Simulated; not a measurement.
# ErB6, PBE: a self-consistent calculation at fixed positions

Program: an electronic-structure code (development build), plane waves with its own PAW datasets. The cell is strained, with displaced atoms. It was generated, and needn't be a real material.

## Input

Lengths are in Å, energies in eV and positions fractional. Keys for the starting density, mixing and convergence are left out.

```yaml
crystal:
  lattice:
    - [4.112029, 0.010797, -0.039649]
    - [0.010797, 4.107624, -0.063215]
    - [-0.039649, -0.063215, 4.070629]
  atoms:
    - { symbol: Er, position: [0.025838, 0.962525, 0.968522] }
    - { symbol: B, position: [0.531662, 0.477066, 0.245249] }
    - { symbol: B, position: [0.494294, 0.507748, 0.743863] }
    - { symbol: B, position: [0.221905, 0.498764, 0.453482] }
    - { symbol: B, position: [0.74711, 0.499955, 0.515794] }
    - { symbol: B, position: [0.536344, 0.252075, 0.500533] }
    - { symbol: B, position: [0.520085, 0.805655, 0.540005] }
kpoints:
  mp_grid: { grid: [5, 5, 5], shift: [0.0, 0.0, 0.5] }
magnetization:
  spin_polarized: false
scf:
  occupations: { method: fermi_dirac }
  lower_state_search: "off"
hamiltonian:
  pseudopotentials: { kind: paw }
  xc: pbe
basis:
  ecutwfc: 420
```

## Result

- Free energy: -13016.6990 eV per cell, -1859.5284 eV per atom (its zero depends on the PAW datasets)
- Energy extrapolated to zero smearing: -13016.4170 eV per cell
- Valence electrons: 40
- k-points at the start of the run: 63
- Spin: not polarised

Electrons near each atom are the smooth valence density's integral over a sphere (radii in Å: Er 1.40, B 1.15). The spheres may overlap, only waves up to 11 Å⁻¹ are summed, and the values aren't ionic charges.

| Atom | Electrons |
|---|---|
| Er 1 | 19.93 |
| B 2 | 4.32 |
| B 3 | 4.50 |
| B 4 | 3.75 |
| B 5 | 4.84 |
| B 6 | 4.73 |
| B 7 | 3.82 |

Long-wave Fourier components of the smooth valence density, as its integral over the cell times exp(-iG·r), in electrons:

| h k l | d, Å | Re | Im |
|---|---|---|---|
| 1 0 0 | 4.111 | 9.06 | -1.64 |
| 0 1 0 | 4.106 | 9.05 | 3.66 |
| 0 0 1 | 4.069 | 8.70 | 3.53 |
| 0 1 -1 | 2.936 | 17.4 | 0.36 |
| 1 0 -1 | 2.920 | 16.3 | -5.25 |
| 1 1 0 | 2.912 | 16.7 | 1.04 |
| 1 -1 0 | 2.898 | 15.1 | -6.08 |
| 1 0 1 | 2.865 | 16.4 | -0.61 |
| 0 1 1 | 2.847 | 14.5 | 6.49 |
| 1 1 -1 | 2.409 | 12.0 | -1.54 |
| 1 -1 1 | 2.370 | 12.1 | -2.12 |
| 1 -1 -1 | 2.352 | 10.8 | -6.62 |
| 1 1 1 | 2.329 | 12.3 | 3.15 |
| 2 0 0 | 2.056 | 11.2 | -4.39 |

This state isn't known to be the ground state.
